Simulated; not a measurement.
# RbF3V, r2SCAN with spin-orbit coupling: a self-consistent calculation at fixed positions

Program: an electronic-structure code (development build), plane waves with its own PAW datasets. The cell is strained, with displaced atoms. It was generated, and needn't be a real material.

## Input

Lengths are in Å, energies in eV and positions fractional. Keys for the starting density, mixing and convergence are left out.

```yaml
crystal:
  lattice:
    - [4.247653, -0.034788, 0.01344]
    - [-0.034788, 4.131359, -0.04748]
    - [0.01344, -0.04748, 4.201827]
  atoms:
    - { symbol: Rb, position: [0.071093, 0.023611, 0.00979] }
    - { symbol: F, position: [0.435531, 0.530788, 0.988936] }
    - { symbol: F, position: [0.997438, 0.496832, 0.519366] }
    - { symbol: F, position: [0.510131, 0.922147, 0.540697] }
    - { symbol: V, position: [0.493159, 0.526407, 0.52296], spin: 2, spin_axis: [0.0032, -0.0113, 0.99993] }
kpoints:
  mp_grid: { grid: [4, 4, 4], shift: [0.5, 0.0, 0.5] }
magnetization:
  noncollinear: true
  spin_orbit: true
scf:
  occupations: { method: fermi_dirac, width: 0.021 }
hamiltonian:
  pseudopotentials: { kind: paw_fr }
  xc: r2scan
basis:
  ecutwfc: 500
```

## Result

- Free energy: -8624.0202 eV per cell, -1724.8040 eV per atom (its zero depends on the PAW datasets)
- Energy extrapolated to zero smearing: -8624.0202 eV per cell
- Valence electrons: 43
- k-points at the start of the run: 64
- Spin: spinor wavefunctions
- Total spin moment of the cell: about (0.0, 0.0, 3.0) μB

Electrons near each atom are the smooth valence density's integral over a sphere (radii in Å: Rb 1.40, F 0.96, V 1.40). The spheres may overlap, only waves up to 11 Å⁻¹ are summed, and the values aren't ionic charges. The spin moments are the program's own, under a smooth weight round each atom that overlaps its neighbours', so an atom can show some of a neighbour's spin and they needn't add up to the total.

| Atom | Electrons | Spin moment (x, y, z), μB |
|---|---|---|
| Rb 1 | 7.52 | 0.00, 0.00, 0.01 |
| F 2 | 6.78 | 0.00, 0.00, 0.21 |
| F 3 | 6.75 | 0.00, 0.00, 0.18 |
| F 4 | 6.92 | 0.00, -0.01, 0.45 |
| V 5 | 13.25 | 0.01, -0.03, 2.38 |

Long-wave Fourier components of the smooth valence density, as its integral over the cell times exp(-iG·r), in electrons:

| h k l | d, Å | Re | Im |
|---|---|---|---|
| 1 0 0 | 4.247 | -10.5 | -4.97 |
| 0 0 1 | 4.201 | -10.1 | 3.88 |
| 0 1 0 | 4.130 | -11.1 | 4.80 |
| 1 0 1 | 2.996 | 6.83 | -6.58 |
| 1 -1 0 | 2.986 | 6.52 | 6.57 |
| 0 1 -1 | 2.979 | 8.59 | -2.06 |
| 1 0 -1 | 2.978 | 6.81 | -1.52 |
| 1 1 0 | 2.937 | 6.51 | -4.60 |
| 0 1 1 | 2.912 | 6.49 | -4.50 |
| 1 -1 1 | 2.458 | 7.63 | -2.67 |
| 1 1 -1 | 2.421 | 8.62 | 2.82 |
| 1 -1 -1 | 2.410 | 9.65 | -1.60 |
| 1 1 1 | 2.394 | 9.49 | 1.85 |
| 2 0 0 | 2.124 | 19.1 | 1.54 |

This state isn't known to be the ground state.
